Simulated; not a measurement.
# Rb4P6, PBE: a self-consistent calculation at fixed positions

Program: an electronic-structure code (development build), plane waves with its own PAW datasets. The cell is strained, with displaced atoms. It was generated, and needn't be a real material.

## Input

Lengths are in Å, energies in eV and positions fractional. Keys for the starting density, mixing and convergence are left out.

```yaml
crystal:
  lattice:
    - [-4.805059, 0.082339, 4.325828]
    - [4.898548, 0.039132, 4.425865]
    - [0.013964, 7.215439, 4.47446]
  atoms:
    - { symbol: Rb, position: [0.715308, 0.275335, 0.006356] }
    - { symbol: Rb, position: [0.276468, 0.700833, 0.001168] }
    - { symbol: Rb, position: [0.742428, 0.255956, 0.49352] }
    - { symbol: Rb, position: [0.255693, 0.745663, 0.502878] }
    - { symbol: P, position: [0.144441, 0.131449, 0.137587] }
    - { symbol: P, position: [0.26305, 0.275018, 0.846515] }
    - { symbol: P, position: [0.854913, 0.87145, 0.853168] }
    - { symbol: P, position: [0.718832, 0.715398, 0.142624] }
    - { symbol: P, position: [0.857591, 0.857409, 0.296407] }
    - { symbol: P, position: [0.14929, 0.149527, 0.697938] }
kpoints:
  mp_grid: { grid: [3, 3, 3], shift: [0.0, 0.0, 0.0] }
magnetization:
  spin_polarized: false
scf:
  occupations: { method: fermi_dirac }
  lower_state_search: "off"
hamiltonian:
  pseudopotentials: { kind: paw }
  xc: pbe
basis:
  ecutwfc: 420
```

## Result

- Free energy: -17607.5500 eV per cell, -1760.7550 eV per atom (its zero depends on the PAW datasets)
- Energy extrapolated to zero smearing: -17607.5489 eV per cell
- Valence electrons: 66
- k-points at the start of the run: 14
- Spin: not polarised

Electrons near each atom are the smooth valence density's integral over a sphere (radii in Å: Rb 1.40, P 1.39). The spheres may overlap, only waves up to 11 Å⁻¹ are summed, and the values aren't ionic charges.

| Atom | Electrons |
|---|---|
| Rb 1 | 7.49 |
| Rb 2 | 7.48 |
| Rb 3 | 7.46 |
| Rb 4 | 7.47 |
| P 5 | 4.91 |
| P 6 | 4.96 |
| P 7 | 4.88 |
| P 8 | 4.77 |
| P 9 | 4.77 |
| P 10 | 4.92 |

Long-wave Fourier components of the smooth valence density, as its integral over the cell times exp(-iG·r), in electrons:

| h k l | d, Å | Re | Im |
|---|---|---|---|
| 0 0 1 | 7.152 | 7.86 | -0.25 |
| 0 1 1 | 6.001 | 5.28 | 0.10 |
| 0 1 0 | 5.935 | 4.91 | -0.42 |
| 1 0 1 | 5.924 | 6.74 | 0.44 |
| 1 0 0 | 5.807 | 5.11 | -0.19 |
| 1 -1 0 | 4.851 | -3.73 | 0.70 |
| 1 1 1 | 4.374 | -4.59 | -0.15 |
| 1 -1 1 | 4.032 | 5.32 | 1.32 |
| 1 -1 -1 | 3.997 | 6.73 | 0.15 |
| 0 1 2 | 3.885 | -7.20 | 0.17 |
| 1 0 2 | 3.880 | -7.71 | 0.33 |
| 0 1 -1 | 3.832 | -6.29 | -0.24 |
| 1 0 -1 | 3.782 | -6.48 | -0.17 |
| 1 1 2 | 3.779 | 13.9 | 0.52 |

This state isn't known to be the ground state.
